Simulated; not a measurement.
# CoPd3, r2SCAN: a self-consistent calculation at fixed positions

Program: an electronic-structure code (development build), plane waves with its own PAW datasets. The cell is a known structure type with other elements put in, then strained and with its atoms displaced. It was generated, and needn't be a real material.

## Input

Lengths are in Å, energies in eV and positions fractional. Keys for the starting density, mixing and convergence are left out.

```yaml
crystal:
  lattice:
    - [3.663227, 0.087594, -0.123382]
    - [0.087594, 3.745448, 0.175089]
    - [-0.123382, 0.175089, 3.738528]
  atoms:
    - { symbol: Co, position: [0.003326, 0.960303, 0.00562] }
    - { symbol: Pd, position: [0.944742, 0.512899, 0.458865] }
    - { symbol: Pd, position: [0.570677, 0.055448, 0.519474] }
    - { symbol: Pd, position: [0.511941, 0.475932, 0.010655] }
kpoints:
  mp_grid: { grid: [5, 5, 5], shift: [0.0, 0.5, 0.0] }
magnetization:
  spin_polarized: false
scf:
  occupations: { method: fermi_dirac }
  lower_state_search: "off"
hamiltonian:
  pseudopotentials: { kind: paw }
  xc: r2scan
basis:
  ecutwfc: 500
```

## Result

- Free energy: -26084.8710 eV per cell, -6521.2178 eV per atom (its zero depends on the PAW datasets)
- Energy extrapolated to zero smearing: -26084.7506 eV per cell
- Valence electrons: 71
- k-points at the start of the run: 63
- Spin: not polarised

Electrons near each atom are the smooth valence density's integral over a sphere (radii in Å: Co 1.39, Pd 1.40). The spheres may overlap, only waves up to 11 Å⁻¹ are summed, and the values aren't ionic charges.

| Atom | Electrons |
|---|---|
| Co 1 | 16.98 |
| Pd 2 | 18.01 |
| Pd 3 | 17.98 |
| Pd 4 | 17.93 |

Long-wave Fourier components of the smooth valence density, as its integral over the cell times exp(-iG·r), in electrons:

| h k l | d, Å | Re | Im |
|---|---|---|---|
| 0 1 0 | 3.729 | -0.62 | -2.09 |
| 0 0 1 | 3.719 | 0.94 | -3.19 |
| 1 0 0 | 3.654 | 0.98 | 11.0 |
| 0 1 1 | 2.770 | 1.96 | 8.53 |
| 1 0 -1 | 2.703 | 0.75 | -4.04 |
| 1 1 0 | 2.680 | 4.47 | 8.25 |
| 1 -1 0 | 2.545 | 1.72 | -8.53 |
| 1 0 1 | 2.520 | 1.74 | -10.2 |
| 0 1 -1 | 2.516 | 0.92 | -0.04 |
| 1 -1 -1 | 2.222 | 35.5 | -2.11 |
| 1 1 1 | 2.193 | 31.0 | -0.38 |
| 1 1 -1 | 2.157 | 32.7 | -1.22 |
| 1 -1 1 | 1.997 | 29.1 | -1.93 |
| 0 2 0 | 1.865 | 25.8 | 0.97 |

This state isn't known to be the ground state.
